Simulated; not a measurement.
# La4Co2O8, r2SCAN +U: a self-consistent calculation at fixed positions

Program: an electronic-structure code (development build), plane waves with its own PAW datasets. The cell is strained, with displaced atoms. It was generated, and needn't be a real material.

## Input

Lengths are in Å, energies in eV and positions fractional. Keys for the starting density, mixing and convergence are left out.

```yaml
crystal:
  lattice:
    - [-5.429906, 0.11659, -0.138378]
    - [0.116548, -5.380135, -0.069857]
    - [0.099865, 2.769929, 6.182263]
  atoms:
    - { symbol: La, position: [0.991412, 0.361308, 0.721102] }
    - { symbol: La, position: [0.494842, 0.859442, 0.722186] }
    - { symbol: La, position: [0.488889, 0.139579, 0.282424] }
    - { symbol: La, position: [0.986479, 0.645396, 0.268249] }
    - { symbol: Co, position: [0.99009, 0.006058, 0.998038] }
    - { symbol: Co, position: [0.502699, 0.519341, 0.988612] }
    - { symbol: O, position: [0.75176, 0.749611, 0.01445] }
    - { symbol: O, position: [0.263779, 0.748416, 0.987235] }
    - { symbol: O, position: [0.242642, 0.240389, 0.975681] }
    - { symbol: O, position: [0.746345, 0.267543, 0.022656] }
    - { symbol: O, position: [0.988097, 0.15504, 0.321218] }
    - { symbol: O, position: [0.500763, 0.656928, 0.322134] }
    - { symbol: O, position: [0.498652, 0.34643, 0.669827] }
    - { symbol: O, position: [0.016569, 0.843717, 0.676085] }
kpoints:
  mp_grid: { grid: [4, 4, 3], shift: [0.0, 0.0, 0.0] }
magnetization:
  spin_polarized: false
scf:
  occupations: { method: fermi_dirac }
  lower_state_search: "off"
hamiltonian:
  pseudopotentials: { kind: paw }
  xc: r2scan
  hubbard:
    projectors: all-electron-ortho-atomic
    sites: [{ species: Co, l: d, u_eff: 3.34 }]
basis:
  ecutwfc: 500
```

## Result

- Free energy: -39884.4998 eV per cell, -2848.8928 eV per atom (its zero depends on the PAW datasets)
- Energy extrapolated to zero smearing: -39884.4412 eV per cell
- Valence electrons: 126
- k-points at the start of the run: 26
- Spin: not polarised

Electrons near each atom are the smooth valence density's integral over a sphere (radii in Å: La 1.40, Co 1.39, O 0.95). The spheres may overlap, only waves up to 11 Å⁻¹ are summed, and the values aren't ionic charges.

| Atom | Electrons |
|---|---|
| La 1 | 8.25 |
| La 2 | 8.23 |
| La 3 | 8.23 |
| La 4 | 8.28 |
| Co 5 | 17.74 |
| Co 6 | 18.10 |
| O 7 | 5.90 |
| O 8 | 5.82 |
| O 9 | 5.80 |
| O 10 | 5.80 |
| O 11 | 5.69 |
| O 12 | 5.68 |
| O 13 | 5.71 |
| O 14 | 5.68 |

Eigenvalues of the Hubbard occupation matrices (for one spin):

- Co 5 3d: 0.25 0.55 0.97 0.98 0.99
- Co 6 3d: 0.28 0.50 0.98 0.98 0.99

Long-wave Fourier components of the smooth valence density, as the integral over the cell of the density times exp(-iG·r), in electrons:

| h k l | d, Å | Re | Im |
|---|---|---|---|
| 0 0 1 | 6.140 | 37.9 | 1.07 |
| 1 0 0 | 5.421 | -0.34 | 1.31 |
| 0 1 -1 | 4.975 | -0.51 | 2.90 |
| 0 1 0 | 4.875 | -0.11 | 1.59 |
| 1 0 -1 | 4.173 | -2.84 | 2.07 |
| 1 0 1 | 3.962 | 3.71 | 0.37 |
| 1 -1 0 | 3.739 | 24.5 | 1.50 |
| 1 -1 1 | 3.702 | 23.0 | 3.19 |
| 1 1 -1 | 3.630 | 22.2 | -4.17 |
| 1 1 0 | 3.520 | 25.3 | -3.62 |
| 0 1 -2 | 3.301 | -0.54 | 1.25 |
| 0 1 1 | 3.214 | -0.26 | 0.73 |
| 0 0 2 | 3.070 | 16.4 | 1.47 |
| 1 -1 -1 | 2.850 | 19.9 | 1.77 |

This state isn't known to be the ground state. Spin polarisation was switched off, and a magnetic state may lie much lower.
